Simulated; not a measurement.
# B2YCo3, PBE: a self-consistent calculation at fixed positions

Program: an electronic-structure code (development build), plane waves with its own PAW datasets. The cell is strained, with displaced atoms. It was generated, and needn't be a real material.

## Input

Lengths are in Å, energies in eV and positions fractional. Keys for the starting density, mixing and convergence are left out.

```yaml
crystal:
  lattice:
    - [5.024404, 0.009953, -0.022398]
    - [-2.503582, 4.321425, -0.012316]
    - [-0.01352, -0.016389, 3.01992]
  atoms:
    - { symbol: B, position: [0.318557, 0.668594, 0.015944] }
    - { symbol: B, position: [0.657738, 0.326698, 0.00575] }
    - { symbol: "Y", position: [0.005748, 0.024667, 0.015895] }
    - { symbol: Co, position: [0.511515, 0.025385, 0.551746] }
    - { symbol: Co, position: [0.487909, 0.504697, 0.508499] }
    - { symbol: Co, position: [0.023147, 0.516303, 0.498564] }
kpoints:
  mp_grid: { grid: [4, 4, 6], shift: [0.0, 0.0, 0.5] }
magnetization:
  spin_polarized: false
scf:
  occupations: { method: fermi_dirac }
  lower_state_search: "off"
hamiltonian:
  pseudopotentials: { kind: paw }
  xc: pbe
basis:
  ecutwfc: 420
```

## Result

- Free energy: -19541.6099 eV per cell, -3256.9350 eV per atom (its zero depends on the PAW datasets)
- Energy extrapolated to zero smearing: -19541.5484 eV per cell
- Valence electrons: 68
- k-points at the start of the run: 48
- Spin: not polarised

Electrons near each atom are the smooth valence density's integral over a sphere (radii in Å: B 1.15, Y 1.40, Co 1.39). The spheres may overlap, only waves up to 11 Å⁻¹ are summed, and the values aren't ionic charges.

| Atom | Electrons |
|---|---|
| B 1 | 3.10 |
| B 2 | 3.06 |
| Y 3 | 9.03 |
| Co 4 | 17.45 |
| Co 5 | 17.34 |
| Co 6 | 17.43 |

Long-wave Fourier components of the smooth valence density, as its integral over the cell times exp(-iG·r), in electrons:

| h k l | d, Å | Re | Im |
|---|---|---|---|
| 1 0 0 | 4.352 | -9.23 | -2.62 |
| 1 -1 0 | 4.338 | -9.45 | 1.66 |
| 0 1 0 | 4.326 | -9.32 | -1.60 |
| 0 0 1 | 3.020 | -29.2 | 3.91 |
| 2 -1 0 | 2.512 | -4.99 | 0.89 |
| 1 1 0 | 2.506 | -4.79 | 5.41 |
| 1 -2 0 | 2.497 | -5.09 | -2.48 |
| 1 0 -1 | 2.496 | 14.3 | 6.23 |
| 0 1 -1 | 2.489 | 14.5 | -3.19 |
| 1 -1 -1 | 2.481 | 13.4 | 2.92 |
| 1 -1 1 | 2.476 | 14.1 | -3.57 |
| 1 0 1 | 2.466 | 13.5 | -3.16 |
| 0 1 1 | 2.464 | 15.6 | 2.33 |
| 2 0 0 | 2.176 | 32.5 | -3.27 |

This state isn't known to be the ground state.
